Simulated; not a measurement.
# RhGa2Ho, r2SCAN: a self-consistent calculation at fixed positions

Program: an electronic-structure code (development build), plane waves with its own PAW datasets. The cell is a known structure type with other elements put in, then strained and with its atoms displaced. It was generated, and needn't be a real material.

## Input

Lengths are in Å, energies in eV and positions fractional. Keys for the starting density, mixing and convergence are left out.

```yaml
crystal:
  lattice:
    - [0.006158, 3.357348, 3.351714]
    - [3.350908, 0.011767, 3.346105]
    - [3.361545, 3.362376, 0.00113]
  atoms:
    - { symbol: Rh, position: [0.467595, 0.476773, 0.509764] }
    - { symbol: Ga, position: [0.271809, 0.237243, 0.248691] }
    - { symbol: Ga, position: [0.76834, 0.752861, 0.763725] }
    - { symbol: Ho, position: [0.034274, 0.98147, 0.975857] }
kpoints:
  mp_grid: { grid: [5, 5, 5], shift: [0.0, 0.0, 0.0] }
magnetization:
  spin_polarized: false
scf:
  occupations: { method: tetrahedron }
hamiltonian:
  pseudopotentials: { kind: paw }
  xc: r2scan
basis:
  ecutwfc: 500
```

## Result

- Free energy: -25325.6546 eV per cell, -6331.4136 eV per atom (its zero depends on the PAW datasets)
- Valence electrons: 64
- k-points at the start of the run: 63
- Spin: not polarised

Electrons near each atom are the smooth valence density's integral over a sphere (radii in Å: Rh 1.40, Ga 1.40, Ho 1.40). The spheres may overlap, only waves up to 11 Å⁻¹ are summed, and the values aren't ionic charges.

| Atom | Electrons |
|---|---|
| Rh 1 | 16.08 |
| Ga 2 | 12.02 |
| Ga 3 | 12.03 |
| Ho 4 | 19.02 |

Long-wave Fourier components of the smooth valence density, as its integral over the cell times exp(-iG·r), in electrons:

| h k l | d, Å | Re | Im |
|---|---|---|---|
| 1 1 1 | 3.878 | 1.65 | -2.60 |
| 0 0 1 | 3.876 | 3.68 | 3.16 |
| 1 0 0 | 3.868 | 2.55 | -5.97 |
| 0 1 0 | 3.860 | 3.90 | -0.01 |
| 1 0 1 | 3.354 | 7.10 | 3.90 |
| 0 1 1 | 3.353 | 6.50 | 5.02 |
| 1 1 0 | 3.348 | 6.27 | 4.38 |
| 1 1 2 | 2.377 | 34.5 | 1.49 |
| 2 1 1 | 2.372 | 33.5 | -1.87 |
| 1 0 -1 | 2.371 | 34.1 | -3.17 |
| 1 2 1 | 2.368 | 34.0 | 3.81 |
| 0 1 -1 | 2.367 | 35.0 | 2.43 |
| 1 -1 0 | 2.365 | 34.3 | -5.59 |
| 2 1 2 | 2.026 | 5.08 | -3.42 |

This state isn't known to be the ground state.
